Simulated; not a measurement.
# CsTlCl3, a composed functional: a self-consistent calculation at fixed positions

Program: an electronic-structure code (development build), plane waves with its own PAW datasets. The cell is a known structure type with other elements put in, then strained and with its atoms displaced. It was generated, and needn't be a real material.

## Input

Lengths are in Å, energies in eV and positions fractional. Keys for the starting density, mixing and convergence are left out.

```yaml
crystal:
  lattice:
    - [5.463957, 0.011945, 0.048132]
    - [0.011945, 5.44175, 0.049718]
    - [0.048132, 0.049718, 5.26444]
  atoms:
    - { symbol: Cs, position: [0.997094, 0.978766, 0.006207] }
    - { symbol: Tl, position: [0.499525, 0.505107, 0.477475] }
    - { symbol: Cl, position: [0.081435, 0.520217, 0.559898] }
    - { symbol: Cl, position: [0.482286, 0.01769, 0.562377] }
    - { symbol: Cl, position: [0.531444, 0.472106, 0.958398] }
kpoints:
  mp_grid: { grid: [4, 4, 4], shift: [0.5, 0.0, 0.5] }
magnetization:
  spin_polarized: false
scf:
  occupations: { method: methfessel_paxton, width: 0.1755 }
  lower_state_search: "off"
hamiltonian:
  pseudopotentials: { kind: paw }
  xc: { exchange: b88, correlation: pbe }
basis:
  ecutwfc: 420
```

## Result

- Free energy: -20436.1698 eV per cell, -4087.2340 eV per atom (its zero depends on the PAW datasets)
- Energy extrapolated to zero smearing: -20436.1708 eV per cell
- Valence electrons: 43
- k-points at the start of the run: 32
- Spin: not polarised

Electrons near each atom are the smooth valence density's integral over a sphere (radii in Å: Cs 1.40, Tl 1.40, Cl 1.28). The spheres may overlap, only waves up to 11 Å⁻¹ are summed, and the values aren't ionic charges.

| Atom | Electrons |
|---|---|
| Cs 1 | 6.69 |
| Tl 2 | 11.35 |
| Cl 3 | 6.31 |
| Cl 4 | 6.22 |
| Cl 5 | 6.22 |

Long-wave Fourier components of the smooth valence density, as its integral over the cell times exp(-iG·r), in electrons:

| h k l | d, Å | Re | Im |
|---|---|---|---|
| 1 0 0 | 5.463 | -10.6 | -2.23 |
| 0 1 0 | 5.441 | -9.87 | 0.25 |
| 0 0 1 | 5.263 | -9.18 | 4.07 |
| 1 1 0 | 3.863 | 9.17 | 3.08 |
| 1 -1 0 | 3.847 | 8.37 | -1.22 |
| 1 0 1 | 3.825 | 9.76 | 3.17 |
| 0 1 1 | 3.818 | 8.62 | -0.58 |
| 1 0 -1 | 3.757 | 7.98 | 3.90 |
| 0 1 -1 | 3.748 | 7.98 | -0.50 |
| 1 1 1 | 3.153 | 5.24 | -4.21 |
| 1 -1 -1 | 3.107 | 5.87 | 0.47 |
| 1 -1 1 | 3.105 | 6.14 | -5.34 |
| 1 1 -1 | 3.077 | 6.57 | 1.26 |
| 2 0 0 | 2.732 | 15.9 | -3.09 |

This state isn't known to be the ground state.
